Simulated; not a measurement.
# Al8Ce4, PBE +U: a self-consistent calculation at fixed positions

Program: an electronic-structure code (development build), plane waves with its own PAW datasets. The cell matches entry 1540243 of the Crystallography Open Database, at 0.970 times its volume per atom.

## Input

Lengths are in Å, energies in eV and positions fractional. Keys for the starting density, mixing and convergence are left out.

```yaml
crystal:
  lattice:
    - [0.0, 3.98372251, 3.98372251]
    - [3.98372251, 0.0, 3.98372251]
    - [7.96744501, 7.96744501, 0.0]
  atoms:
    - { symbol: Al, position: [0.625, 0.625, 0.3125] }
    - { symbol: Al, position: [0.625, 0.625, 0.8125] }
    - { symbol: Al, position: [0.125, 0.625, 0.3125] }
    - { symbol: Al, position: [0.125, 0.625, 0.8125] }
    - { symbol: Al, position: [0.625, 0.625, 0.0625] }
    - { symbol: Al, position: [0.625, 0.625, 0.5625] }
    - { symbol: Al, position: [0.625, 0.125, 0.3125] }
    - { symbol: Al, position: [0.625, 0.125, 0.8125] }
    - { symbol: Ce, position: [0.0, 0.0, 0.0] }
    - { symbol: Ce, position: [0.0, 0.0, 0.5] }
    - { symbol: Ce, position: [0.25, 0.25, 0.125] }
    - { symbol: Ce, position: [0.25, 0.25, 0.625] }
kpoints:
  mp_grid: { grid: [4, 4, 2], shift: [0.0, 0.0, 0.0] }
magnetization:
  spin_polarized: true
scf:
  occupations: { method: fermi_dirac }
hamiltonian:
  pseudopotentials: { kind: paw }
  xc: pbe
  hubbard:
    projectors: all-electron-ortho-atomic
    sites: [{ species: Ce, l: f, u_eff: 3.82 }]
basis:
  ecutwfc: 420
```

## Result

- Free energy: -30605.5470 eV per cell, -2550.4622 eV per atom (its zero depends on the PAW datasets)
- Energy extrapolated to zero smearing: -30605.4266 eV per cell
- Valence electrons: 72
- k-points at the start of the run: 8
- Spin: collinear
- Total spin moment of the cell: about 4.9 μB

Electrons near each atom are the smooth valence density's integral over a sphere (radii in Å: Al 1.40, Ce 1.40). The spheres may overlap, only waves up to 11 Å⁻¹ are summed, and the values aren't ionic charges. The spin moments are the program's own, from other spheres that don't overlap.

| Atom | Electrons | Spin moment, μB |
|---|---|---|
| Al 1 | 2.14 | 0.00 |
| Al 2 | 2.14 | 0.00 |
| Al 3 | 2.14 | 0.00 |
| Al 4 | 2.14 | 0.00 |
| Al 5 | 2.14 | 0.00 |
| Al 6 | 2.14 | 0.00 |
| Al 7 | 2.14 | 0.00 |
| Al 8 | 2.14 | 0.00 |
| Ce 9 | 9.43 | 1.08 |
| Ce 10 | 9.43 | 1.08 |
| Ce 11 | 9.43 | 1.08 |
| Ce 12 | 9.43 | 1.08 |

Long-wave Fourier components of the smooth valence density, as its integral over the cell times exp(-iG·r), in electrons:

| h k l | d, Å | Re | Im |
|---|---|---|---|
| 1 1 2 | 4.600 | 11.1 | 11.1 |
| 0 1 0 | 4.600 | 11.1 | -11.1 |
| 1 0 0 | 4.600 | 11.1 | -11.1 |
| 0 0 2 | 4.600 | 11.1 | -11.1 |
| 2 1 2 | 2.817 | 16.1 | 0.00 |
| 1 2 2 | 2.817 | 16.1 | 0.00 |
| 1 -1 0 | 2.817 | 16.1 | 0.00 |
| 0 1 -2 | 2.817 | 16.1 | 0.00 |
| 1 0 -2 | 2.817 | 16.1 | 0.00 |
| 1 1 4 | 2.817 | 16.1 | 0.00 |
| 2 0 2 | 2.402 | 5.93 | 5.93 |
| 2 2 2 | 2.402 | 5.93 | -5.93 |
| 0 2 2 | 2.402 | 5.93 | 5.93 |
| 2 1 0 | 2.402 | 5.93 | 5.93 |

This state isn't known to be the ground state. An open f shell has many self-consistent states, and a run often ends in a higher one.
